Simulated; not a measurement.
# SbF6Na, revPBE: a self-consistent calculation at fixed positions

Program: an electronic-structure code (development build), plane waves with its own PAW datasets. The cell is strained, with displaced atoms. It was generated, and needn't be a real material.

## Input

Lengths are in Å, energies in eV and positions fractional. Keys for the starting density, mixing and convergence are left out.

```yaml
crystal:
  lattice:
    - [0.026507, 3.973497, 4.006314]
    - [4.049512, 0.02525, 4.00757]
    - [4.066374, 3.991616, 0.008388]
  atoms:
    - { symbol: Sb, position: [0.016946, 0.961646, 0.982423] }
    - { symbol: F, position: [0.786802, 0.202017, 0.239931] }
    - { symbol: F, position: [0.222665, 0.809851, 0.169001] }
    - { symbol: F, position: [0.242552, 0.752916, 0.789637] }
    - { symbol: F, position: [0.821022, 0.218319, 0.764728] }
    - { symbol: F, position: [0.239997, 0.18962, 0.789834] }
    - { symbol: F, position: [0.777037, 0.806788, 0.223025] }
    - { symbol: Na, position: [0.535604, 0.494817, 0.500506] }
kpoints:
  mp_grid: { grid: [4, 4, 4], shift: [0.5, 0.0, 0.5] }
magnetization:
  spin_polarized: false
scf:
  occupations: { method: cold, width: 0.0452 }
  lower_state_search: "off"
hamiltonian:
  pseudopotentials: { kind: paw }
  xc: revpbe
basis:
  ecutwfc: 420
```

## Result

- Free energy: -12833.3573 eV per cell, -1604.1697 eV per atom (its zero depends on the PAW datasets)
- Energy extrapolated to zero smearing: -12833.3573 eV per cell
- Valence electrons: 66
- k-points at the start of the run: 32
- Spin: not polarised

Electrons near each atom are the smooth valence density's integral over a sphere (radii in Å: Sb 1.40, F 0.96, Na 1.40). The spheres may overlap, only waves up to 11 Å⁻¹ are summed, and the values aren't ionic charges.

| Atom | Electrons |
|---|---|
| Sb 1 | 18.15 |
| F 2 | 6.77 |
| F 3 | 7.08 |
| F 4 | 7.01 |
| F 5 | 6.96 |
| F 6 | 6.86 |
| F 7 | 7.02 |
| Na 8 | 8.39 |

Long-wave Fourier components of the smooth valence density, as its integral over the cell times exp(-iG·r), in electrons:

| h k l | d, Å | Re | Im |
|---|---|---|---|
| 1 1 1 | 4.648 | 13.2 | 3.45 |
| 0 0 1 | 4.635 | 11.9 | 1.68 |
| 0 1 0 | 4.609 | 13.5 | 2.20 |
| 1 0 0 | 4.607 | 10.8 | -0.25 |
| 0 1 1 | 4.045 | 29.8 | 4.34 |
| 1 1 0 | 4.003 | 31.0 | -1.72 |
| 1 0 1 | 3.970 | 31.8 | -5.77 |
| 1 1 2 | 2.849 | 6.28 | 0.07 |
| 1 2 1 | 2.848 | 5.86 | 1.38 |
| 1 0 -1 | 2.842 | 4.16 | -6.74 |
| 2 1 1 | 2.821 | 6.46 | -0.29 |
| 1 -1 0 | 2.818 | 5.67 | -2.38 |
| 0 1 -1 | 2.816 | 7.70 | 5.92 |
| 1 2 2 | 2.442 | 2.79 | 5.08 |

This state isn't known to be the ground state.
